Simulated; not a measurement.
# Ca2Al4, a composed functional: a self-consistent calculation at fixed positions

Program: an electronic-structure code (development build), plane waves with its own PAW datasets. The cell matches entry 1010450 of the Crystallography Open Database, at 0.991 times its volume per atom.

## Input

Lengths are in Å, energies in eV and positions fractional. Keys for the starting density, mixing and convergence are left out.

```yaml
crystal:
  lattice:
    - [0.0, 3.99814431, 3.99814431]
    - [3.99814431, 0.0, 3.99814431]
    - [3.99814431, 3.99814431, 0.0]
  atoms:
    - { symbol: Ca, position: [0.125, 0.125, 0.125] }
    - { symbol: Ca, position: [0.875, 0.875, 0.875] }
    - { symbol: Al, position: [0.5, 0.5, 0.5] }
    - { symbol: Al, position: [0.0, 0.5, 0.5] }
    - { symbol: Al, position: [0.5, 0.5, 0.0] }
    - { symbol: Al, position: [0.5, 0.0, 0.5] }
kpoints:
  mp_grid: { grid: [4, 4, 4], shift: [0.0, 0.0, 0.0] }
magnetization:
  spin_polarized: false
scf:
  occupations: { method: cold, width: 0.0213 }
  lower_state_search: "off"
hamiltonian:
  pseudopotentials: { kind: paw }
  xc: { exchange: { rpw86: 0.54, slater: 0.46 }, correlation: pbesol }
basis:
  ecutwfc: 420
```

## Result

- Free energy: -5714.6827 eV per cell, -952.4471 eV per atom (its zero depends on the PAW datasets)
- Energy extrapolated to zero smearing: -5714.6824 eV per cell
- Valence electrons: 32
- k-points at the start of the run: 8
- Spin: not polarised

Electrons near each atom are the smooth valence density's integral over a sphere (radii in Å: Ca 1.40, Al 1.40). The spheres may overlap, only waves up to 11 Å⁻¹ are summed, and the values aren't ionic charges.

| Atom | Electrons |
|---|---|
| Ca 1 | 8.53 |
| Ca 2 | 8.53 |
| Al 3 | 2.05 |
| Al 4 | 2.05 |
| Al 5 | 2.05 |
| Al 6 | 2.05 |

Long-wave Fourier components of the smooth valence density, as its integral over the cell times exp(-iG·r), in electrons:

| h k l | d, Å | Re | Im |
|---|---|---|---|
| 0 1 0 | 4.617 | 7.47 | 0.00 |
| 1 0 0 | 4.617 | 7.47 | 0.00 |
| 0 0 1 | 4.617 | 7.47 | 0.00 |
| 1 1 1 | 4.617 | -7.47 | 0.00 |
| 1 -1 0 | 2.827 | 10.6 | 0.00 |
| 0 1 -1 | 2.827 | 10.6 | 0.00 |
| 1 0 -1 | 2.827 | 10.6 | 0.00 |
| 1 2 1 | 2.827 | -10.6 | 0.00 |
| 2 1 1 | 2.827 | -10.6 | 0.00 |
| 1 1 2 | 2.827 | -10.6 | 0.00 |
| 0 2 1 | 2.411 | -6.59 | 0.00 |
| 1 1 -1 | 2.411 | 6.59 | 0.00 |
| 1 2 0 | 2.411 | -6.59 | 0.00 |
| 1 -1 1 | 2.411 | 6.59 | 0.00 |

This state isn't known to be the ground state.
